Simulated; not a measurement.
# S4Sb4Br4, a composed functional: a self-consistent calculation at fixed positions

Program: an electronic-structure code (development build), plane waves with its own PAW datasets. The cell is a known structure type with other elements put in, at an estimated volume, with no exact symmetry. It was generated, and needn't be a real material.

## Input

Lengths are in Å, energies in eV and positions fractional. Keys for the starting density, mixing and convergence are left out.

```yaml
crystal:
  lattice:
    - [8.16235771, -0.01368014, 0.00685052]
    - [-0.01626513, 9.70753206, 0.01137873]
    - [0.00329641, 0.00460482, 3.92266523]
  atoms:
    - { symbol: S, position: [0.837046, 0.045852, 0.272025] }
    - { symbol: S, position: [0.158589, 0.956646, 0.759484] }
    - { symbol: S, position: [0.348147, 0.445536, 0.26322] }
    - { symbol: S, position: [0.657524, 0.539164, 0.752428] }
    - { symbol: Sb, position: [0.125455, 0.120773, 0.261785] }
    - { symbol: Sb, position: [0.888009, 0.880856, 0.742505] }
    - { symbol: Sb, position: [0.615777, 0.382764, 0.242087] }
    - { symbol: Sb, position: [0.388101, 0.62414, 0.747584] }
    - { symbol: Br, position: [0.514531, 0.829186, 0.258618] }
    - { symbol: Br, position: [0.494316, 0.168199, 0.751094] }
    - { symbol: Br, position: [0.997337, 0.667891, 0.227603] }
    - { symbol: Br, position: [0.997826, 0.332933, 0.760818] }
kpoints:
  mp_grid: { grid: [3, 2, 5], shift: [0.0, 0.5, 0.5] }
magnetization:
  spin_polarized: false
scf:
  occupations: { method: fermi_dirac, width: 0.0815 }
  lower_state_search: "off"
hamiltonian:
  pseudopotentials: { kind: paw }
  xc: { exchange: { rpbe: 0.64, rpw86: 0.36 }, correlation: pbe }
basis:
  ecutwfc: 420
```

## Result

- Free energy: -40872.4689 eV per cell, -3406.0391 eV per atom (its zero depends on the PAW datasets)
- Energy extrapolated to zero smearing: -40872.4689 eV per cell
- Valence electrons: 112
- k-points at the start of the run: 15
- Spin: not polarised

Electrons near each atom are the smooth valence density's integral over a sphere (radii in Å: S 1.32, Sb 1.40, Br 1.40). The spheres may overlap, only waves up to 11 Å⁻¹ are summed, and the values aren't ionic charges.

| Atom | Electrons |
|---|---|
| S 1 | 5.40 |
| S 2 | 5.50 |
| S 3 | 5.48 |
| S 4 | 5.51 |
| Sb 5 | 12.97 |
| Sb 6 | 13.07 |
| Sb 7 | 13.15 |
| Sb 8 | 12.99 |
| Br 9 | 6.03 |
| Br 10 | 6.04 |
| Br 11 | 6.04 |
| Br 12 | 6.03 |

Long-wave Fourier components of the smooth valence density, as its integral over the cell times exp(-iG·r), in electrons:

| h k l | d, Å | Re | Im |
|---|---|---|---|
| 0 1 0 | 9.707 | -0.01 | -0.21 |
| 1 0 0 | 8.162 | -0.85 | 0.16 |
| 1 -1 0 | 6.258 | 27.9 | -1.31 |
| 1 1 0 | 6.237 | 25.8 | -0.71 |
| 0 2 0 | 4.854 | 6.76 | 0.47 |
| 1 -2 0 | 4.178 | 22.5 | 0.38 |
| 1 2 0 | 4.166 | -22.2 | 1.42 |
| 2 0 0 | 4.081 | 15.9 | -0.38 |
| 0 0 1 | 3.923 | -0.77 | 0.12 |
| 2 -1 0 | 3.767 | 22.0 | -1.71 |
| 2 1 0 | 3.758 | -25.0 | 1.60 |
| 0 1 1 | 3.640 | -19.8 | 0.46 |
| 0 1 -1 | 3.634 | 16.5 | -0.25 |
| 1 0 1 | 3.538 | 0.01 | 0.95 |

This state isn't known to be the ground state.
